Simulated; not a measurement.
# Te6NiNb, ωPBEh: a self-consistent calculation at fixed positions

Program: an electronic-structure code (development build), plane waves with its own PAW datasets. The cell is a known structure type with other elements put in, at an estimated volume. It was generated, and needn't be a real material.

## Input

Lengths are in Å, energies in eV and positions fractional. Keys for the starting density, mixing and convergence are left out.

```yaml
crystal:
  lattice:
    - [7.418206, 0.0, 0.0]
    - [-3.709103, 6.424362, 0.0]
    - [-3.709103, 2.141454, 6.419873]
  atoms:
    - { symbol: Te, position: [0.3454, 0.2543, 0.2598] }
    - { symbol: Te, position: [0.7457, 0.8313, 0.2598] }
    - { symbol: Te, position: [0.1687, 0.6546, 0.2598] }
    - { symbol: Te, position: [0.6546, 0.7457, 0.7402] }
    - { symbol: Te, position: [0.2543, 0.1687, 0.7402] }
    - { symbol: Te, position: [0.8313, 0.3454, 0.7402] }
    - { symbol: Ni, position: [0.0, 0.0, 0.0] }
    - { symbol: Nb, position: [0.5, 0.5, 0.5] }
kpoints:
  mp_grid: { grid: [2, 2, 2], shift: [0, 0, 0] }
magnetization:
  spin_polarized: false
scf:
  occupations: { method: fermi_dirac }
hamiltonian:
  pseudopotentials: { kind: paw }
  xc: wpbeh
basis:
  ecutwfc: 420
```

## Result

The hybrid ran on the mesh above. Its free energy and density were then corrected to a 3×3×3 mesh, by adding the change that a PBE run showed between the two meshes.

- Free energy: -52273.0452 eV per cell, -6534.1306 eV per atom (its zero depends on the PAW datasets)
- Valence electrons: 127
- k-points at the start of the run: 4
- Spin: not polarised

Electrons near each atom are the smooth valence density's integral over a sphere (radii in Å: Te 1.40, Ni 1.38, Nb 1.40). The spheres may overlap, only waves up to 11 Å⁻¹ are summed, and the values aren't ionic charges.

| Atom | Electrons |
|---|---|
| Te 1 | 13.96 |
| Te 2 | 13.96 |
| Te 3 | 13.96 |
| Te 4 | 13.96 |
| Te 5 | 13.96 |
| Te 6 | 13.96 |
| Ni 7 | 17.24 |
| Nb 8 | 11.38 |

Long-wave Fourier components of the smooth valence density, as its integral over the cell times exp(-iG·r), in electrons:

| h k l | d, Å | Re | Im |
|---|---|---|---|
| 0 0 1 | 6.420 | 0.64 | 0.00 |
| 0 1 0 | 6.094 | 3.03 | 0.00 |
| 1 -1 -1 | 6.094 | 3.03 | 0.00 |
| 1 0 0 | 6.094 | 3.03 | 0.00 |
| 0 1 1 | 5.344 | 44.9 | 0.00 |
| 1 0 -1 | 5.344 | 44.9 | 0.00 |
| 1 -1 0 | 5.344 | 44.9 | 0.00 |
| 1 -1 -2 | 3.853 | 7.95 | 0.00 |
| 0 1 -1 | 3.853 | 7.95 | 0.00 |
| 1 0 1 | 3.853 | 7.95 | 0.00 |
| 1 1 0 | 3.709 | -4.40 | 0.00 |
| 1 -2 -1 | 3.709 | -4.40 | 0.00 |
| 2 -1 -1 | 3.709 | -4.40 | 0.00 |
| 0 1 2 | 3.304 | 7.16 | 0.00 |

This state isn't known to be the ground state.
